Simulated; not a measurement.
# O2S2Tb2Cr2, r2SCAN: a self-consistent calculation at fixed positions

Program: an electronic-structure code (development build), plane waves with its own PAW datasets. The cell is a known structure type with other elements put in, at an estimated volume. It was generated, and needn't be a real material.

## Input

Lengths are in Å, energies in eV and positions fractional. Keys for the starting density, mixing and convergence are left out.

```yaml
crystal:
  lattice:
    - [3.95031083, 0.0, 0.0]
    - [0.0, 3.95031083, 0.0]
    - [0.0, 0.0, 8.41951717]
  atoms:
    - { symbol: O, position: [0.25, 0.75, 0.0] }
    - { symbol: O, position: [0.75, 0.25, 0.0] }
    - { symbol: S, position: [0.25, 0.25, 0.661] }
    - { symbol: S, position: [0.75, 0.75, 0.339] }
    - { symbol: Tb, position: [0.25, 0.25, 0.1478] }
    - { symbol: Tb, position: [0.75, 0.75, 0.8522] }
    - { symbol: Cr, position: [0.25, 0.75, 0.5] }
    - { symbol: Cr, position: [0.75, 0.25, 0.5] }
kpoints:
  mp_grid: { grid: [5, 5, 2], shift: [0.5, 0.5, 0.5] }
magnetization:
  spin_polarized: false
scf:
  occupations: { method: fermi_dirac, width: 0.0126 }
  lower_state_search: standard
hamiltonian:
  pseudopotentials: { kind: paw }
  xc: r2scan
basis:
  ecutwfc: 500
```

## Result

- Free energy: -29626.5582 eV per cell, -3703.3198 eV per atom (its zero depends on the PAW datasets)
- Energy extrapolated to zero smearing: -29626.5547 eV per cell
- Valence electrons: 90
- k-points at the start of the run: 25 (the crystal's symmetry wasn't imposed)
- Spin: not polarised

Electrons near each atom are the smooth valence density's integral over a sphere (radii in Å: O 0.95, S 1.32, Tb 1.40, Cr 1.40). The spheres may overlap, only waves up to 11 Å⁻¹ are summed, and the values aren't ionic charges.

| Atom | Electrons |
|---|---|
| O 1 | 5.71 |
| O 2 | 5.71 |
| S 3 | 5.53 |
| S 4 | 5.53 |
| Tb 5 | 16.76 |
| Tb 6 | 16.76 |
| Cr 7 | 13.51 |
| Cr 8 | 13.51 |

Long-wave Fourier components of the smooth valence density, as its integral over the cell times exp(-iG·r), in electrons:

| h k l | d, Å | Re | Im |
|---|---|---|---|
| 0 0 1 | 8.419 | 0.60 | 0.00 |
| 0 0 2 | 4.210 | 21.7 | 0.00 |
| 0 1 1 | 3.576 | -15.2 | -0.01 |
| 0 1 -1 | 3.576 | 15.2 | 0.00 |
| 1 0 1 | 3.576 | -15.2 | 0.01 |
| 1 0 -1 | 3.576 | 15.2 | 0.00 |
| 0 1 2 | 2.881 | -25.8 | -0.01 |
| 0 1 -2 | 2.881 | 25.8 | -0.01 |
| 1 0 2 | 2.881 | -25.8 | 0.01 |
| 1 0 -2 | 2.881 | 25.8 | 0.01 |
| 0 0 3 | 2.807 | -25.2 | 0.00 |
| 1 1 0 | 2.793 | 0.08 | 0.00 |
| 1 -1 0 | 2.793 | -0.07 | -0.02 |
| 1 1 1 | 2.651 | -19.2 | 0.00 |

This state isn't known to be the ground state.
